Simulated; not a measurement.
# AlSe3Lu, a composed functional: a self-consistent calculation at fixed positions

Program: an electronic-structure code (development build), plane waves with its own PAW datasets. The cell is a crystal's, with a point defect. It was generated, and needn't be a real material.

## Input

Lengths are in Å, energies in eV and positions fractional. Keys for the starting density, mixing and convergence are left out.

```yaml
crystal:
  lattice:
    - [4.766563, -0.001752, -0.022839]
    - [-0.001752, 4.74027, -0.004806]
    - [-0.022839, -0.004806, 4.753699]
  atoms:
    - { symbol: Al, position: [0.00384, 0.515515, 0.510079] }
    - { symbol: Se, position: [0.480221, 0.991117, 0.504105] }
    - { symbol: Se, position: [0.465554, 0.553007, 0.007487] }
    - { symbol: Lu, position: [0.988085, 0.037631, 0.980578] }
    - { symbol: Se, position: [0.504821, 0.445735, 0.47689] }
kpoints:
  mp_grid: { grid: [4, 4, 4], shift: [0.5, 0.5, 0.0] }
magnetization:
  spin_polarized: false
scf:
  occupations: { method: gaussian, width: 0.0145 }
  lower_state_search: "off"
hamiltonian:
  pseudopotentials: { kind: paw }
  xc: { exchange: { rpw86: 0.12, b88: 0.88 }, correlation: pbe }
basis:
  ecutwfc: 420
```

## Result

- Free energy: -31759.1565 eV per cell, -6351.8313 eV per atom (its zero depends on the PAW datasets)
- Energy extrapolated to zero smearing: -31759.1562 eV per cell
- Valence electrons: 76
- k-points at the start of the run: 32
- Spin: not polarised

Electrons near each atom are the smooth valence density's integral over a sphere (radii in Å: Al 1.40, Se 1.40, Lu 1.40). The spheres may overlap, only waves up to 11 Å⁻¹ are summed, and the values aren't ionic charges.

| Atom | Electrons |
|---|---|
| Al 1 | 2.15 |
| Se 2 | 15.29 |
| Se 3 | 15.20 |
| Lu 4 | 22.64 |
| Se 5 | 15.74 |

Long-wave Fourier components of the smooth valence density, as its integral over the cell times exp(-iG·r), in electrons:

| h k l | d, Å | Re | Im |
|---|---|---|---|
| 1 0 0 | 4.766 | -17.5 | -2.65 |
| 0 0 1 | 4.753 | 5.87 | 0.46 |
| 0 1 0 | 4.740 | 6.73 | -4.05 |
| 1 0 -1 | 3.382 | 29.1 | -4.26 |
| 1 -1 0 | 3.362 | 25.7 | 6.57 |
| 0 1 -1 | 3.360 | 6.23 | -1.77 |
| 1 1 0 | 3.360 | 28.3 | -2.74 |
| 0 1 1 | 3.353 | 6.52 | 7.23 |
| 1 0 1 | 3.350 | 28.5 | 4.11 |
| 1 1 -1 | 2.754 | 26.1 | -4.85 |
| 1 -1 -1 | 2.752 | 26.0 | 14.8 |
| 1 -1 1 | 2.738 | 24.2 | 14.4 |
| 1 1 1 | 2.733 | 27.4 | -5.26 |
| 2 0 0 | 2.383 | 40.9 | 7.73 |

This state isn't known to be the ground state.
